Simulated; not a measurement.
# O3PbTi, a composed functional: a self-consistent calculation at fixed positions

Program: an electronic-structure code (development build), plane waves with its own PAW datasets. The cell matches entry 1521255 of the Crystallography Open Database, at 1.000 times its volume per atom.

## Input

Lengths are in Å, energies in eV and positions fractional. Keys for the starting density, mixing and convergence are left out.

```yaml
crystal:
  lattice:
    - [3.9039, 0.0, 0.0]
    - [0.0, 3.9039, 0.0]
    - [0.0, 0.0, 4.1348]
  atoms:
    - { symbol: O, position: [0.5, 0.0, 0.613] }
    - { symbol: O, position: [0.0, 0.5, 0.613] }
    - { symbol: O, position: [0.5, 0.5, 0.1339] }
    - { symbol: Pb, position: [0.0, 0.0, 0.0] }
    - { symbol: Ti, position: [0.5, 0.5, 0.5281], spin: 1.0 }
kpoints:
  mp_grid: { grid: [3, 3, 3], shift: [0, 0, 0] }
magnetization:
  spin_polarized: true
scf:
  occupations: { method: gaussian, width: 0.1402 }
hamiltonian:
  pseudopotentials: { kind: paw }
  xc: { preset: r2scan0, exx: 0.066 }
basis:
  ecutwfc: 500
```

## Result

The hybrid ran on the mesh above. Its free energy and density were then corrected to a 5×5×4 mesh, by adding the change that an r2SCAN run showed between the two meshes.

- Free energy: -16134.2176 eV per cell, -3226.8435 eV per atom (its zero depends on the PAW datasets)
- Valence electrons: 44
- k-points at the start of the run: 6
- Spin: collinear, with every site's spin moment under 0.01 μB

Electrons near each atom are the smooth valence density's integral over a sphere (radii in Å: O 0.95, Pb 1.40, Ti 1.40). The spheres may overlap, only waves up to 11 Å⁻¹ are summed, and the values aren't ionic charges.

| Atom | Electrons |
|---|---|
| O 1 | 5.75 |
| O 2 | 5.75 |
| O 3 | 5.85 |
| Pb 4 | 11.81 |
| Ti 5 | 12.47 |

Long-wave Fourier components of the smooth valence density, as its integral over the cell times exp(-iG·r), in electrons:

| h k l | d, Å | Re | Im |
|---|---|---|---|
| 0 0 1 | 4.135 | -3.51 | 4.41 |
| 0 1 0 | 3.904 | -4.33 | 0.00 |
| 1 0 0 | 3.904 | -4.33 | 0.00 |
| 0 1 1 | 2.839 | 10.9 | 2.03 |
| 0 1 -1 | 2.839 | 10.9 | -2.03 |
| 1 0 1 | 2.839 | 10.9 | 2.03 |
| 1 0 -1 | 2.839 | 10.9 | -2.03 |
| 1 1 0 | 2.760 | 9.21 | 0.00 |
| 1 -1 0 | 2.760 | 9.21 | 0.00 |
| 1 1 1 | 2.296 | 7.76 | -6.52 |
| 1 1 -1 | 2.296 | 7.76 | 6.52 |
| 1 -1 1 | 2.296 | 7.76 | -6.52 |
| 1 -1 -1 | 2.296 | 7.76 | 6.52 |
| 0 0 2 | 2.067 | 9.75 | -11.3 |

This state isn't known to be the ground state. A hybrid can settle in a wrong state on a partly filled d or f shell, so these values are doubtful.
